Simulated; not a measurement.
# Ag4B, PBE: a self-consistent calculation at fixed positions

Program: an electronic-structure code (development build), plane waves with its own PAW datasets. The cell is a crystal's, with a point defect. It was generated, and needn't be a real material.

## Input

Lengths are in Å, energies in eV and positions fractional. Keys for the starting density, mixing and convergence are left out.

```yaml
crystal:
  lattice:
    - [5.374134, 0.063731, 0.031098]
    - [-2.631874, 4.642012, 0.011968]
    - [0.025696, 0.026255, 4.333944]
  atoms:
    - { symbol: Ag, position: [0.687862, 0.370424, 0.029162] }
    - { symbol: Ag, position: [0.538355, 0.031727, 0.536637] }
    - { symbol: Ag, position: [0.497739, 0.529995, 0.448856] }
    - { symbol: Ag, position: [0.980225, 0.446923, 0.462378] }
    - { symbol: B, position: [0.013114, 0.987541, 0.027052] }
kpoints:
  mp_grid: { grid: [4, 4, 4], shift: [0.0, 0.5, 0.0] }
magnetization:
  spin_polarized: false
scf:
  occupations: { method: fermi_dirac }
  lower_state_search: "off"
hamiltonian:
  pseudopotentials: { kind: paw }
  xc: pbe
basis:
  ecutwfc: 420
```

## Result

- Free energy: -30510.5781 eV per cell, -6102.1156 eV per atom (its zero depends on the PAW datasets)
- Energy extrapolated to zero smearing: -30510.5372 eV per cell
- Valence electrons: 79
- k-points at the start of the run: 32
- Spin: not polarised

Electrons near each atom are the smooth valence density's integral over a sphere (radii in Å: Ag 1.40, B 1.15). The spheres may overlap, only waves up to 11 Å⁻¹ are summed, and the values aren't ionic charges.

| Atom | Electrons |
|---|---|
| Ag 1 | 18.28 |
| Ag 2 | 18.20 |
| Ag 3 | 18.17 |
| Ag 4 | 18.30 |
| B 5 | 1.89 |

Long-wave Fourier components of the smooth valence density, as its integral over the cell times exp(-iG·r), in electrons:

| h k l | d, Å | Re | Im |
|---|---|---|---|
| 1 0 0 | 4.706 | -19.5 | 20.0 |
| 0 1 0 | 4.673 | -23.8 | -16.7 |
| 1 -1 0 | 4.611 | -20.2 | -7.57 |
| 0 0 1 | 4.333 | -27.5 | -8.10 |
| 1 0 1 | 3.213 | 10.5 | 6.25 |
| 0 1 1 | 3.196 | 2.79 | 6.53 |
| 1 -1 1 | 3.164 | 8.06 | -20.8 |
| 1 0 -1 | 3.163 | 6.69 | 8.37 |
| 0 1 -1 | 3.159 | 5.47 | -16.1 |
| 1 -1 -1 | 3.151 | 9.79 | -14.3 |
| 1 1 0 | 2.723 | 2.33 | -6.39 |
| 2 -1 0 | 2.686 | 0.78 | -5.40 |
| 1 -2 0 | 2.668 | -0.39 | -8.60 |
| 2 0 0 | 2.353 | 22.4 | -9.19 |

This state isn't known to be the ground state.
